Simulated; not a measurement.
# TbSi2Co2, PBE: a self-consistent calculation at fixed positions

Program: an electronic-structure code (development build), plane waves with its own PAW datasets. The cell is a known structure type with other elements put in, then strained and with its atoms displaced. It was generated, and needn't be a real material.

## Input

Lengths are in Å, energies in eV and positions fractional. Keys for the starting density, mixing and convergence are left out.

```yaml
crystal:
  lattice:
    - [-0.009269, 3.790868, -0.007269]
    - [3.777985, -0.009269, 0.013625]
    - [1.867103, 1.900006, -4.756913]
  atoms:
    - { symbol: Tb, position: [0.002263, 0.982252, 0.009029] }
    - { symbol: Si, position: [0.356839, 0.402359, 0.27288] }
    - { symbol: Si, position: [0.652009, 0.537518, 0.737382] }
    - { symbol: Co, position: [0.71162, 0.210418, 0.47923] }
    - { symbol: Co, position: [0.188208, 0.741478, 0.522203] }
kpoints:
  mp_grid: { grid: [5, 5, 4], shift: [0.0, 0.0, 0.0] }
magnetization:
  spin_polarized: false
scf:
  occupations: { method: fermi_dirac }
  lower_state_search: "off"
hamiltonian:
  pseudopotentials: { kind: paw }
  xc: pbe
basis:
  ecutwfc: 420
```

## Result

- Free energy: -21464.7449 eV per cell, -4292.9490 eV per atom (its zero depends on the PAW datasets)
- Energy extrapolated to zero smearing: -21464.3325 eV per cell
- Valence electrons: 61
- k-points at the start of the run: 51
- Spin: not polarised

Electrons near each atom are the smooth valence density's integral over a sphere (radii in Å: Tb 1.40, Si 1.40, Co 1.39). The spheres may overlap, only waves up to 11 Å⁻¹ are summed, and the values aren't ionic charges.

| Atom | Electrons |
|---|---|
| Tb 1 | 17.07 |
| Si 2 | 4.30 |
| Si 3 | 4.40 |
| Co 4 | 17.49 |
| Co 5 | 17.53 |

Long-wave Fourier components of the smooth valence density, as its integral over the cell times exp(-iG·r), in electrons:

| h k l | d, Å | Re | Im |
|---|---|---|---|
| 0 0 1 | 4.760 | -15.0 | -0.71 |
| 1 0 1 | 3.526 | 12.3 | -0.26 |
| 0 1 0 | 3.520 | 12.7 | 1.28 |
| 1 0 0 | 3.517 | 13.0 | 0.49 |
| 0 1 1 | 3.503 | 5.84 | -0.36 |
| 1 -1 0 | 2.683 | -11.4 | -5.52 |
| 1 1 1 | 2.669 | -9.04 | -9.90 |
| 0 1 -1 | 2.438 | 10.9 | 1.86 |
| 1 0 2 | 2.438 | 6.19 | -2.67 |
| 1 0 -1 | 2.429 | 6.07 | -1.10 |
| 0 1 2 | 2.421 | 18.4 | 1.23 |
| 0 0 2 | 2.380 | 29.5 | -1.19 |
| 1 -1 1 | 2.345 | 30.8 | 1.74 |
| 1 1 0 | 2.331 | 28.5 | 10.7 |

This state isn't known to be the ground state.
